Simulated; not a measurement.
# Au2Cr4Te8, r2SCAN: a self-consistent calculation at fixed positions

Program: an electronic-structure code (development build), plane waves with its own PAW datasets. The cell is a known structure type with other elements put in, at an estimated volume. It was generated, and needn't be a real material.

## Input

Lengths are in Å, energies in eV and positions fractional. Keys for the starting density, mixing and convergence are left out.

```yaml
crystal:
  lattice:
    - [0.0, 5.672073, 5.672073]
    - [5.672073, 0.0, 5.672073]
    - [5.672073, 5.672073, 0.0]
  atoms:
    - { symbol: Au, position: [0.125, 0.125, 0.125] }
    - { symbol: Au, position: [0.875, 0.875, 0.875] }
    - { symbol: Cr, position: [0.5, 0.5, 0.5] }
    - { symbol: Cr, position: [0.0, 0.5, 0.5] }
    - { symbol: Cr, position: [0.5, 0.5, 0.0] }
    - { symbol: Cr, position: [0.5, 0.0, 0.5] }
    - { symbol: Te, position: [0.262, 0.262, 0.262] }
    - { symbol: Te, position: [0.286, 0.738, 0.738] }
    - { symbol: Te, position: [0.262, 0.262, 0.714] }
    - { symbol: Te, position: [0.738, 0.286, 0.738] }
    - { symbol: Te, position: [0.714, 0.262, 0.262] }
    - { symbol: Te, position: [0.738, 0.738, 0.738] }
    - { symbol: Te, position: [0.262, 0.714, 0.262] }
    - { symbol: Te, position: [0.738, 0.738, 0.286] }
kpoints:
  mp_grid: { grid: [3, 3, 3], shift: [0.0, 0.0, 0.0] }
magnetization:
  spin_polarized: false
scf:
  occupations: { method: gaussian, width: 0.0165 }
  lower_state_search: "off"
hamiltonian:
  pseudopotentials: { kind: paw }
  xc: r2scan
basis:
  ecutwfc: 500
```

## Result

- Free energy: -95813.1341 eV per cell, -6843.7953 eV per atom (its zero depends on the PAW datasets)
- Energy extrapolated to zero smearing: -95813.1298 eV per cell
- Valence electrons: 222
- k-points at the start of the run: 4
- Spin: not polarised

Electrons near each atom are the smooth valence density's integral over a sphere (radii in Å: Au 1.40, Cr 1.40, Te 1.40). The spheres may overlap, only waves up to 11 Å⁻¹ are summed, and the values aren't ionic charges.

| Atom | Electrons |
|---|---|
| Au 1 | 17.91 |
| Au 2 | 17.91 |
| Cr 3 | 13.25 |
| Cr 4 | 13.25 |
| Cr 5 | 13.25 |
| Cr 6 | 13.25 |
| Te 7 | 14.17 |
| Te 8 | 14.17 |
| Te 9 | 14.17 |
| Te 10 | 14.17 |
| Te 11 | 14.17 |
| Te 12 | 14.17 |
| Te 13 | 14.17 |
| Te 14 | 14.17 |

Long-wave Fourier components of the smooth valence density, as its integral over the cell times exp(-iG·r), in electrons:

| h k l | d, Å | Re | Im |
|---|---|---|---|
| 0 0 1 | 6.550 | -13.9 | 0.00 |
| 0 1 0 | 6.550 | -13.9 | 0.00 |
| 1 0 0 | 6.550 | -13.9 | 0.00 |
| 1 1 1 | 6.550 | 13.9 | 0.00 |
| 1 2 1 | 4.011 | -30.7 | 0.00 |
| 2 1 1 | 4.011 | -30.7 | 0.00 |
| 0 1 -1 | 4.011 | 30.7 | 0.00 |
| 1 0 -1 | 4.011 | 30.7 | 0.00 |
| 1 1 2 | 4.011 | -30.7 | 0.00 |
| 1 -1 0 | 4.011 | 30.7 | 0.00 |
| 0 1 2 | 3.420 | -35.4 | 0.00 |
| 0 2 1 | 3.420 | -35.4 | 0.00 |
| 1 0 2 | 3.420 | -35.4 | 0.00 |
| 1 1 -1 | 3.420 | 35.4 | 0.00 |

This state isn't known to be the ground state.
